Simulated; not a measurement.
# Tb2O4, r2SCAN +U: a self-consistent calculation at fixed positions

Program: an electronic-structure code (development build), plane waves with its own PAW datasets. The cell is a known structure type with other elements put in, at an estimated volume. It was generated, and needn't be a real material.

## Input

Lengths are in Å, energies in eV and positions fractional. Keys for the starting density, mixing and convergence are left out.

```yaml
crystal:
  lattice:
    - [2.61347188, 2.61347188, 0.0]
    - [-2.61347188, 2.61347188, 0.0]
    - [0.0, 0.0, 5.22694375]
  atoms:
    - { symbol: Tb, position: [0.0, 0.0, 0.0], spin: 7.0 }
    - { symbol: Tb, position: [0.5, 0.5, 0.5], spin: -7.0 }
    - { symbol: O, position: [0.5, 0.0, 0.25] }
    - { symbol: O, position: [0.0, 0.5, 0.75] }
    - { symbol: O, position: [0.5, 0.0, 0.75] }
    - { symbol: O, position: [0.0, 0.5, 0.25] }
kpoints:
  mp_grid: { grid: [5, 5, 4], shift: [0.5, 0.5, 0.0] }
magnetization:
  spin_polarized: true
scf:
  occupations: { method: fermi_dirac, width: 0.0466 }
hamiltonian:
  pseudopotentials: { kind: paw }
  xc: r2scan
  hubbard:
    projectors: all-electron-ortho-atomic
    sites: [{ species: Tb, l: f, u_eff: 5.67 }]
basis:
  ecutwfc: 500
```

## Result

- Free energy: -22195.1609 eV per cell, -3699.1935 eV per atom (its zero depends on the PAW datasets)
- Energy extrapolated to zero smearing: -22195.1609 eV per cell
- Valence electrons: 62
- k-points at the start of the run: 18
- Spin: collinear
- Total spin moment of the cell: about 0.0 μB

Electrons near each atom are the smooth valence density's integral over a sphere (radii in Å: Tb 1.40, O 0.95). The spheres may overlap, only waves up to 11 Å⁻¹ are summed, and the values aren't ionic charges. The spin moments are the program's own, from other spheres that don't overlap.

| Atom | Electrons | Spin moment, μB |
|---|---|---|
| Tb 1 | 16.78 | 6.60 |
| Tb 2 | 16.78 | -6.60 |
| O 3 | 5.79 | 0.00 |
| O 4 | 5.79 | 0.00 |
| O 5 | 5.79 | 0.00 |
| O 6 | 5.79 | 0.00 |

Long-wave Fourier components of the smooth valence density, as its integral over the cell times exp(-iG·r), in electrons:

| h k l | d, Å | Re | Im |
|---|---|---|---|
| 0 1 1 | 3.018 | 22.7 | 0.00 |
| 0 1 -1 | 3.018 | 22.7 | 0.00 |
| 1 0 1 | 3.018 | 22.7 | 0.00 |
| 1 0 -1 | 3.018 | 22.7 | 0.00 |
| 1 1 0 | 2.614 | 3.47 | 0.00 |
| 1 -1 0 | 2.614 | 3.47 | 0.00 |
| 0 0 2 | 2.614 | 3.46 | 0.00 |
| 0 2 0 | 1.848 | 24.0 | 0.00 |
| 2 0 0 | 1.848 | 24.0 | 0.00 |
| 1 1 2 | 1.848 | 24.0 | 0.00 |
| 1 1 -2 | 1.848 | 24.0 | 0.00 |
| 1 -1 2 | 1.848 | 24.0 | 0.00 |
| 1 -1 -2 | 1.848 | 24.0 | 0.00 |
| 1 2 1 | 1.576 | 9.83 | 0.00 |

This state isn't known to be the ground state. An open f shell has many self-consistent states, and a run often ends in a higher one.
